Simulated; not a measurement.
# Cu4Sc4O8, PBE +U: a self-consistent calculation at fixed positions

Program: an electronic-structure code (development build), plane waves with its own PAW datasets. The cell matches entry 4000165 of the Crystallography Open Database, at 1.004 times its volume per atom.

## Input

Lengths are in Å, energies in eV and positions fractional. Keys for the starting density, mixing and convergence are left out.

```yaml
crystal:
  lattice:
    - [6.47189472, 0.0, 0.0]
    - [-1.61797368, 2.80241153, 0.0]
    - [0.0, 0.0, 11.43371405]
  atoms:
    - { symbol: Cu, position: [0.16665, 0.6667, 0.25] }
    - { symbol: Cu, position: [0.66665, 0.6667, 0.25] }
    - { symbol: Cu, position: [0.3333, 0.3333, 0.75] }
    - { symbol: Cu, position: [0.8333, 0.3333, 0.75] }
    - { symbol: Sc, position: [0.0, 0.0, 0.0] }
    - { symbol: Sc, position: [0.5, 0.0, 0.0] }
    - { symbol: Sc, position: [0.0, 0.0, 0.5] }
    - { symbol: Sc, position: [0.5, 0.0, 0.5] }
    - { symbol: O, position: [0.16665, 0.6667, 0.08976] }
    - { symbol: O, position: [0.66665, 0.6667, 0.08976] }
    - { symbol: O, position: [0.3333, 0.3333, 0.58976] }
    - { symbol: O, position: [0.8333, 0.3333, 0.58976] }
    - { symbol: O, position: [0.16665, 0.6667, 0.41024] }
    - { symbol: O, position: [0.66665, 0.6667, 0.41024] }
    - { symbol: O, position: [0.33335, 0.3334, 0.91024] }
    - { symbol: O, position: [0.83335, 0.3334, 0.91024] }
kpoints:
  mp_grid: { grid: [3, 6, 2], shift: [0.0, 0.0, 0.5] }
magnetization:
  spin_polarized: true
scf:
  occupations: { method: cold, width: 0.0355 }
hamiltonian:
  pseudopotentials: { kind: paw }
  xc: pbe
  hubbard:
    projectors: all-electron-ortho-atomic
    sites: [{ species: Cu, l: d, u_eff: 3.9 }]
basis:
  ecutwfc: 420
```

## Result

- Free energy: -39599.4008 eV per cell, -2474.9626 eV per atom (its zero depends on the PAW datasets)
- Energy extrapolated to zero smearing: -39599.4008 eV per cell
- Valence electrons: 168
- k-points at the start of the run: 18
- Spin: collinear, with every site's spin moment under 0.01 μB

Electrons near each atom are the smooth valence density's integral over a sphere (radii in Å: Cu 1.40, Sc 1.40, O 0.95). The spheres may overlap, only waves up to 11 Å⁻¹ are summed, and the values aren't ionic charges.

| Atom | Electrons |
|---|---|
| Cu 1 | 19.02 |
| Cu 2 | 19.02 |
| Cu 3 | 19.02 |
| Cu 4 | 19.02 |
| Sc 5 | 9.91 |
| Sc 6 | 9.91 |
| Sc 7 | 9.91 |
| Sc 8 | 9.91 |
| O 9 | 5.76 |
| O 10 | 5.76 |
| O 11 | 5.76 |
| O 12 | 5.76 |
| O 13 | 5.76 |
| O 14 | 5.76 |
| O 15 | 5.76 |
| O 16 | 5.76 |

Long-wave Fourier components of the smooth valence density, as its integral over the cell times exp(-iG·r), in electrons:

| h k l | d, Å | Re | Im |
|---|---|---|---|
| 0 0 2 | 5.717 | -14.4 | 0.00 |
| 0 0 4 | 2.858 | 59.4 | 0.00 |
| 2 0 0 | 2.802 | -21.8 | -0.01 |
| 2 -1 0 | 2.802 | -21.8 | -0.01 |
| 0 1 0 | 2.802 | -21.8 | 0.00 |
| 2 0 1 | 2.722 | -63.7 | -0.02 |
| 2 0 -1 | 2.722 | 63.7 | 0.02 |
| 2 -1 1 | 2.722 | 63.7 | 0.02 |
| 2 -1 -1 | 2.722 | -63.7 | -0.02 |
| 0 1 1 | 2.722 | 63.7 | 0.00 |
| 0 1 -1 | 2.722 | -63.7 | 0.00 |
| 2 0 2 | 2.516 | 41.3 | 0.01 |
| 2 0 -2 | 2.516 | 41.3 | 0.00 |
| 2 -1 2 | 2.516 | 41.3 | 0.01 |

This state isn't known to be the ground state.
